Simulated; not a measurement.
# Rb2S6N2, PBE: a self-consistent calculation at fixed positions

Program: an electronic-structure code (development build), plane waves with its own PAW datasets. The cell is a known structure type with other elements put in, at an estimated volume. It was generated, and needn't be a real material.

## Input

Lengths are in Å, energies in eV and positions fractional. Keys for the starting density, mixing and convergence are left out.

```yaml
crystal:
  lattice:
    - [6.55282, 0.0, 0.0]
    - [0.0, 5.990852, 0.0]
    - [0.0, 0.0, 5.547985]
  atoms:
    - { symbol: Rb, position: [0.0, 0.5, 0.6] }
    - { symbol: Rb, position: [0.5, 0.0, 0.4] }
    - { symbol: S, position: [0.0, 0.0, 0.26] }
    - { symbol: S, position: [0.5, 0.5, 0.74] }
    - { symbol: S, position: [0.19, 0.0, 0.87] }
    - { symbol: S, position: [0.81, 0.0, 0.87] }
    - { symbol: S, position: [0.69, 0.5, 0.13] }
    - { symbol: S, position: [0.31, 0.5, 0.13] }
    - { symbol: "N", position: [0.0, 0.0, 0.0] }
    - { symbol: "N", position: [0.5, 0.5, 0.0] }
kpoints:
  mp_grid: { grid: [3, 3, 3], shift: [0.5, 0.5, 0.5] }
magnetization:
  spin_polarized: false
scf:
  occupations: { method: fermi_dirac, width: 0.1232 }
  lower_state_search: "off"
hamiltonian:
  pseudopotentials: { kind: paw }
  xc: pbe
basis:
  ecutwfc: 420
```

## Result

- Free energy: -12706.0159 eV per cell, -1270.6016 eV per atom (its zero depends on the PAW datasets)
- Energy extrapolated to zero smearing: -12705.9125 eV per cell
- Valence electrons: 64
- k-points at the start of the run: 8
- Spin: not polarised

Electrons near each atom are the smooth valence density's integral over a sphere (radii in Å: Rb 1.40, S 1.32, N 1.02). The spheres may overlap, only waves up to 11 Å⁻¹ are summed, and the values aren't ionic charges.

| Atom | Electrons |
|---|---|
| Rb 1 | 7.47 |
| Rb 2 | 7.47 |
| S 3 | 6.41 |
| S 4 | 6.41 |
| S 5 | 6.42 |
| S 6 | 6.42 |
| S 7 | 6.42 |
| S 8 | 6.42 |
| N 9 | 6.38 |
| N 10 | 6.38 |

Long-wave Fourier components of the smooth valence density, as its integral over the cell times exp(-iG·r), in electrons:

| h k l | d, Å | Re | Im |
|---|---|---|---|
| 0 0 1 | 5.548 | 9.79 | 0.00 |
| 1 1 0 | 4.421 | 10.3 | 0.00 |
| 1 -1 0 | 4.421 | 10.3 | 0.00 |
| 1 0 1 | 4.234 | 0.00 | 3.28 |
| 1 0 -1 | 4.234 | 0.00 | -3.28 |
| 0 1 1 | 4.071 | 0.00 | -3.31 |
| 0 1 -1 | 4.071 | 0.00 | 3.31 |
| 1 1 1 | 3.458 | 17.7 | 0.00 |
| 1 1 -1 | 3.458 | 17.7 | 0.00 |
| 1 -1 1 | 3.458 | 17.7 | 0.00 |
| 1 -1 -1 | 3.458 | 17.7 | 0.00 |
| 2 0 0 | 3.276 | 12.7 | 0.00 |
| 0 2 0 | 2.995 | 30.3 | 0.00 |
| 2 0 1 | 2.821 | -5.12 | 0.00 |

This state isn't known to be the ground state.
